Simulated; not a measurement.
# ClLuO4Bi2, PBE: a self-consistent calculation at fixed positions

Program: an electronic-structure code (development build), plane waves with its own PAW datasets. The cell is strained, with displaced atoms. It was generated, and needn't be a real material.

## Input

Lengths are in Å, energies in eV and positions fractional. Keys for the starting density, mixing and convergence are left out.

```yaml
crystal:
  lattice:
    - [3.92345, 0.02952, -0.000114]
    - [0.02952, 3.75937, -0.037033]
    - [-0.000263, -0.085782, 9.04629]
  atoms:
    - { symbol: Cl, position: [0.027624, 0.003751, 0.510148] }
    - { symbol: Lu, position: [0.966852, 0.941706, 0.004423] }
    - { symbol: O, position: [0.46155, 0.038368, 0.862599] }
    - { symbol: O, position: [0.024004, 0.431207, 0.849641] }
    - { symbol: O, position: [0.53918, 0.045564, 0.142904] }
    - { symbol: O, position: [0.988877, 0.453193, 0.175341] }
    - { symbol: Bi, position: [0.464711, 0.441365, 0.735703] }
    - { symbol: Bi, position: [0.494556, 0.535333, 0.27755] }
kpoints:
  mp_grid: { grid: [5, 5, 2], shift: [0.0, 0.5, 0.0] }
magnetization:
  spin_polarized: false
scf:
  occupations: { method: fermi_dirac }
  lower_state_search: "off"
hamiltonian:
  pseudopotentials: { kind: paw }
  xc: pbe
basis:
  ecutwfc: 420
```

## Result

- Free energy: -42878.7529 eV per cell, -5359.8441 eV per atom (its zero depends on the PAW datasets)
- Energy extrapolated to zero smearing: -42878.7529 eV per cell
- Valence electrons: 86
- k-points at the start of the run: 26
- Spin: not polarised

Electrons near each atom are the smooth valence density's integral over a sphere (radii in Å: Cl 1.28, Lu 1.40, O 0.95, Bi 1.40). The spheres may overlap, only waves up to 11 Å⁻¹ are summed, and the values aren't ionic charges.

| Atom | Electrons |
|---|---|
| Cl 1 | 6.19 |
| Lu 2 | 22.96 |
| O 3 | 5.80 |
| O 4 | 5.76 |
| O 5 | 5.72 |
| O 6 | 5.70 |
| Bi 7 | 13.08 |
| Bi 8 | 12.77 |

Long-wave Fourier components of the smooth valence density, as its integral over the cell times exp(-iG·r), in electrons:

| h k l | d, Å | Re | Im |
|---|---|---|---|
| 0 0 1 | 9.045 | 27.0 | -0.69 |
| 0 0 2 | 4.522 | -1.88 | 0.75 |
| 1 0 0 | 3.923 | 4.67 | 0.35 |
| 0 1 0 | 3.759 | 4.65 | -0.76 |
| 1 0 1 | 3.599 | 20.2 | 4.08 |
| 1 0 -1 | 3.599 | 11.0 | 5.09 |
| 0 1 -1 | 3.495 | 11.3 | 2.62 |
| 0 1 1 | 3.447 | 22.2 | 3.71 |
| 0 0 3 | 3.015 | 3.00 | 1.03 |
| 1 0 2 | 2.964 | 35.4 | 2.67 |
| 1 0 -2 | 2.963 | 29.4 | 6.81 |
| 0 1 -2 | 2.918 | 35.5 | 11.6 |
| 0 1 2 | 2.864 | 34.6 | 5.91 |
| 1 1 0 | 2.735 | 13.5 | 10.3 |

This state isn't known to be the ground state.
